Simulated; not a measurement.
# HoRe6S8, PBE: a self-consistent calculation at fixed positions

Program: an electronic-structure code (development build), plane waves with its own PAW datasets. The cell is a known structure type with other elements put in, then strained and with its atoms displaced. It was generated, and needn't be a real material.

## Input

Lengths are in Å, energies in eV and positions fractional. Keys for the starting density, mixing and convergence are left out.

```yaml
crystal:
  lattice:
    - [4.413821, 2.597027, 3.822168]
    - [-4.443127, 2.792569, 3.721496]
    - [0.154691, -5.220428, 3.654198]
  atoms:
    - { symbol: Ho, position: [0.976115, 0.998114, 0.95569] }
    - { symbol: Re, position: [0.415604, 0.214896, 0.534701] }
    - { symbol: Re, position: [0.559848, 0.44513, 0.243244] }
    - { symbol: Re, position: [0.210768, 0.553012, 0.396335] }
    - { symbol: Re, position: [0.557278, 0.783328, 0.476065] }
    - { symbol: Re, position: [0.421459, 0.595813, 0.781722] }
    - { symbol: Re, position: [0.776657, 0.412352, 0.644986] }
    - { symbol: S, position: [0.113513, 0.365803, 0.746393] }
    - { symbol: S, position: [0.746457, 0.143986, 0.371119] }
    - { symbol: S, position: [0.39508, 0.771213, 0.170347] }
    - { symbol: S, position: [0.89209, 0.660076, 0.225991] }
    - { symbol: S, position: [0.258971, 0.856349, 0.611056] }
    - { symbol: S, position: [0.623498, 0.240139, 0.902521] }
    - { symbol: S, position: [0.258909, 0.211774, 0.279504] }
    - { symbol: S, position: [0.73785, 0.73905, 0.763577] }
kpoints:
  mp_grid: { grid: [3, 3, 3], shift: [0.0, 0.5, 0.0] }
magnetization:
  spin_polarized: false
scf:
  occupations: { method: methfessel_paxton, width: 0.0173 }
  lower_state_search: "off"
hamiltonian:
  pseudopotentials: { kind: paw }
  xc: pbe
basis:
  ecutwfc: 420
```

## Result

- Free energy: -83742.4455 eV per cell, -5582.8297 eV per atom (its zero depends on the PAW datasets)
- Energy extrapolated to zero smearing: -83742.4451 eV per cell
- Valence electrons: 159
- k-points at the start of the run: 14
- Spin: not polarised

Electrons near each atom are the smooth valence density's integral over a sphere (radii in Å: Ho 1.40, Re 1.40, S 1.32). The spheres may overlap, only waves up to 11 Å⁻¹ are summed, and the values aren't ionic charges.

| Atom | Electrons |
|---|---|
| Ho 1 | 19.00 |
| Re 2 | 14.50 |
| Re 3 | 14.05 |
| Re 4 | 14.12 |
| Re 5 | 14.55 |
| Re 6 | 14.08 |
| Re 7 | 14.20 |
| S 8 | 5.64 |
| S 9 | 5.62 |
| S 10 | 5.77 |
| S 11 | 5.40 |
| S 12 | 6.11 |
| S 13 | 5.61 |
| S 14 | 6.27 |
| S 15 | 6.07 |

Long-wave Fourier components of the smooth valence density, as its integral over the cell times exp(-iG·r), in electrons:

| h k l | d, Å | Re | Im |
|---|---|---|---|
| 0 1 0 | 6.421 | -20.1 | 1.24 |
| 1 0 0 | 6.381 | -23.9 | 0.01 |
| 0 0 1 | 6.366 | -23.3 | 6.34 |
| 1 1 0 | 4.635 | 25.6 | -0.45 |
| 0 1 -1 | 4.619 | 19.2 | -0.98 |
| 1 0 1 | 4.573 | 21.0 | 13.7 |
| 1 0 -1 | 4.444 | 32.9 | 2.62 |
| 0 1 1 | 4.429 | 20.5 | 4.66 |
| 1 -1 0 | 4.425 | 17.5 | 5.29 |
| 1 1 -1 | 3.764 | 13.5 | -2.60 |
| 1 1 1 | 3.731 | 35.6 | 7.42 |
| 1 -1 1 | 3.719 | 17.2 | 0.30 |
| 1 -1 -1 | 3.553 | 22.5 | -0.40 |
| 0 2 0 | 3.211 | 4.96 | -1.14 |

This state isn't known to be the ground state.
